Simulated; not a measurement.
# Cu4Sb4S8, PBE: a self-consistent calculation at fixed positions

Program: an electronic-structure code (development build), plane waves with its own PAW datasets. The cell is strained, with displaced atoms. It was generated, and needn't be a real material.

## Input

Lengths are in Å, energies in eV and positions fractional. Keys for the starting density, mixing and convergence are left out.

```yaml
crystal:
  lattice:
    - [6.175574, 0.084641, -0.069039]
    - [0.053418, 3.847778, -0.062459]
    - [-0.166388, -0.238516, 14.302201]
  atoms:
    - { symbol: Cu, position: [0.766377, 0.750405, 0.186494] }
    - { symbol: Cu, position: [0.77376, 0.282114, 0.659275] }
    - { symbol: Cu, position: [0.235482, 0.742619, 0.332853] }
    - { symbol: Cu, position: [0.232796, 0.204242, 0.831641] }
    - { symbol: Sb, position: [0.218526, 0.211312, 0.045651] }
    - { symbol: Sb, position: [0.282005, 0.803384, 0.561261] }
    - { symbol: Sb, position: [0.754298, 0.278822, 0.429703] }
    - { symbol: Sb, position: [0.838662, 0.699155, 0.913881] }
    - { symbol: S, position: [0.657879, 0.273226, 0.093835] }
    - { symbol: S, position: [0.832829, 0.758603, 0.590998] }
    - { symbol: S, position: [0.107898, 0.197934, 0.412753] }
    - { symbol: S, position: [0.360262, 0.752683, 0.920366] }
    - { symbol: S, position: [0.119717, 0.771319, 0.166209] }
    - { symbol: S, position: [0.385077, 0.210554, 0.673177] }
    - { symbol: S, position: [0.610529, 0.762379, 0.326631] }
    - { symbol: S, position: [0.87503, 0.177774, 0.821018] }
kpoints:
  mp_grid: { grid: [3, 5, 2], shift: [0.0, 0.5, 0.5] }
magnetization:
  spin_polarized: false
scf:
  occupations: { method: fermi_dirac, width: 0.0127 }
  lower_state_search: "off"
hamiltonian:
  pseudopotentials: { kind: paw }
  xc: pbe
basis:
  ecutwfc: 420
```

## Result

- Free energy: -59655.7907 eV per cell, -3728.4869 eV per atom (its zero depends on the PAW datasets)
- Energy extrapolated to zero smearing: -59655.7895 eV per cell
- Valence electrons: 184
- k-points at the start of the run: 15
- Spin: not polarised

Electrons near each atom are the smooth valence density's integral over a sphere (radii in Å: Cu 1.40, Sb 1.40, S 1.32). The spheres may overlap, only waves up to 11 Å⁻¹ are summed, and the values aren't ionic charges.

| Atom | Electrons |
|---|---|
| Cu 1 | 18.71 |
| Cu 2 | 18.82 |
| Cu 3 | 18.56 |
| Cu 4 | 18.64 |
| Sb 5 | 12.92 |
| Sb 6 | 12.98 |
| Sb 7 | 13.17 |
| Sb 8 | 13.07 |
| S 9 | 5.19 |
| S 10 | 5.42 |
| S 11 | 5.59 |
| S 12 | 5.32 |
| S 13 | 5.37 |
| S 14 | 5.42 |
| S 15 | 5.43 |
| S 16 | 5.63 |

Long-wave Fourier components of the smooth valence density, as the integral over the cell of the density times exp(-iG·r), in electrons:

| h k l | d, Å | Re | Im |
|---|---|---|---|
| 0 0 1 | 14.294 | -3.01 | 1.04 |
| 0 0 2 | 7.147 | -5.46 | 6.05 |
| 1 0 0 | 6.173 | 15.0 | 0.06 |
| 1 0 -1 | 5.713 | 3.59 | -7.93 |
| 1 0 1 | 5.622 | 8.29 | -4.14 |
| 0 0 3 | 4.765 | 0.87 | 9.31 |
| 1 0 -2 | 4.723 | -27.1 | -13.4 |
| 1 0 2 | 4.621 | 26.3 | -1.78 |
| 0 1 0 | 3.845 | 5.56 | 1.01 |
| 1 0 -3 | 3.813 | -2.28 | -5.97 |
| 0 1 -1 | 3.744 | -42.2 | -4.30 |
| 1 0 3 | 3.732 | -12.2 | -4.45 |
| 0 1 1 | 3.683 | 44.7 | 1.46 |
| 0 0 4 | 3.574 | -41.1 | -0.37 |

This state isn't known to be the ground state.
